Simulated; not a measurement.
# Ba5CdSb4O2, a composed functional: a self-consistent calculation at fixed positions

Program: an electronic-structure code (development build), plane waves with its own PAW datasets. The cell is a crystal's, with a point defect. It was generated, and needn't be a real material.

## Input

Lengths are in Å, energies in eV and positions fractional. Keys for the starting density, mixing and convergence are left out.

```yaml
crystal:
  lattice:
    - [-0.018925, 4.813325, -0.028662]
    - [8.574668, -2.439779, 0.056356]
    - [-0.396206, 2.460428, -8.885174]
  atoms:
    - { symbol: Ba, position: [0.022734, 0.341409, 0.300576] }
    - { symbol: Ba, position: [0.954428, 0.640408, 0.719199] }
    - { symbol: Ba, position: [0.301485, 0.942123, 0.378667] }
    - { symbol: Ba, position: [0.714985, 0.055013, 0.649445] }
    - { symbol: Ba, position: [0.022887, 0.985368, 0.995853] }
    - { symbol: Cd, position: [0.324434, 0.416123, 0.862924] }
    - { symbol: Sb, position: [0.345392, 0.712941, 0.96487] }
    - { symbol: Sb, position: [0.666696, 0.281821, 0.026485] }
    - { symbol: Sb, position: [0.397558, 0.366251, 0.55552] }
    - { symbol: Sb, position: [0.618652, 0.667472, 0.429473] }
    - { symbol: O, position: [0.114638, 0.963659, 0.702223] }
    - { symbol: O, position: [0.900672, 0.068443, 0.29267] }
kpoints:
  mp_grid: { grid: [4, 2, 2], shift: [0.0, 0.0, 0.0] }
magnetization:
  spin_polarized: false
scf:
  occupations: { method: fermi_dirac, width: 0.0408 }
  lower_state_search: "off"
hamiltonian:
  pseudopotentials: { kind: paw }
  xc: { exchange: r2scan, correlation: pbe }
total_charge: -1
basis:
  ecutwfc: 500
```

## Result

- Free energy: -65222.2316 eV per cell, -5435.1860 eV per atom (its zero depends on the PAW datasets)
- Energy extrapolated to zero smearing: -65222.2123 eV per cell
- Valence electrons: 143
- k-points at the start of the run: 12
- Spin: not polarised

Electrons near each atom are the smooth valence density's integral over a sphere (radii in Å: Ba 1.40, Cd 1.40, Sb 1.40, O 0.95). The spheres may overlap, only waves up to 11 Å⁻¹ are summed, and the values aren't ionic charges.

| Atom | Electrons |
|---|---|
| Ba 1 | 7.50 |
| Ba 2 | 7.46 |
| Ba 3 | 7.40 |
| Ba 4 | 7.43 |
| Ba 5 | 7.45 |
| Cd 6 | 18.83 |
| Sb 7 | 13.29 |
| Sb 8 | 13.17 |
| Sb 9 | 13.27 |
| Sb 10 | 13.19 |
| O 11 | 5.65 |
| O 12 | 5.65 |

Long-wave Fourier components of the smooth valence density, as its integral over the cell times exp(-iG·r), in electrons:

| h k l | d, Å | Re | Im |
|---|---|---|---|
| 0 0 1 | 8.868 | 3.80 | 15.3 |
| 0 1 0 | 8.555 | -13.1 | -8.56 |
| 0 1 -1 | 6.312 | -2.95 | 5.76 |
| 0 1 1 | 6.013 | -5.35 | -17.3 |
| 1 -1 1 | 4.518 | -13.8 | 14.0 |
| 1 0 0 | 4.477 | -14.9 | -13.5 |
| 1 0 1 | 4.473 | 18.4 | -15.2 |
| 1 -1 0 | 4.464 | 19.7 | 10.4 |
| 0 0 2 | 4.434 | 20.1 | 20.4 |
| 0 2 0 | 4.277 | -0.96 | 13.8 |
| 0 1 -2 | 4.017 | 0.06 | 16.0 |
| 0 2 -1 | 3.928 | -1.41 | -3.49 |
| 0 1 2 | 3.861 | -20.5 | -11.2 |
| 0 2 1 | 3.782 | -17.9 | 16.6 |

This state isn't known to be the ground state.
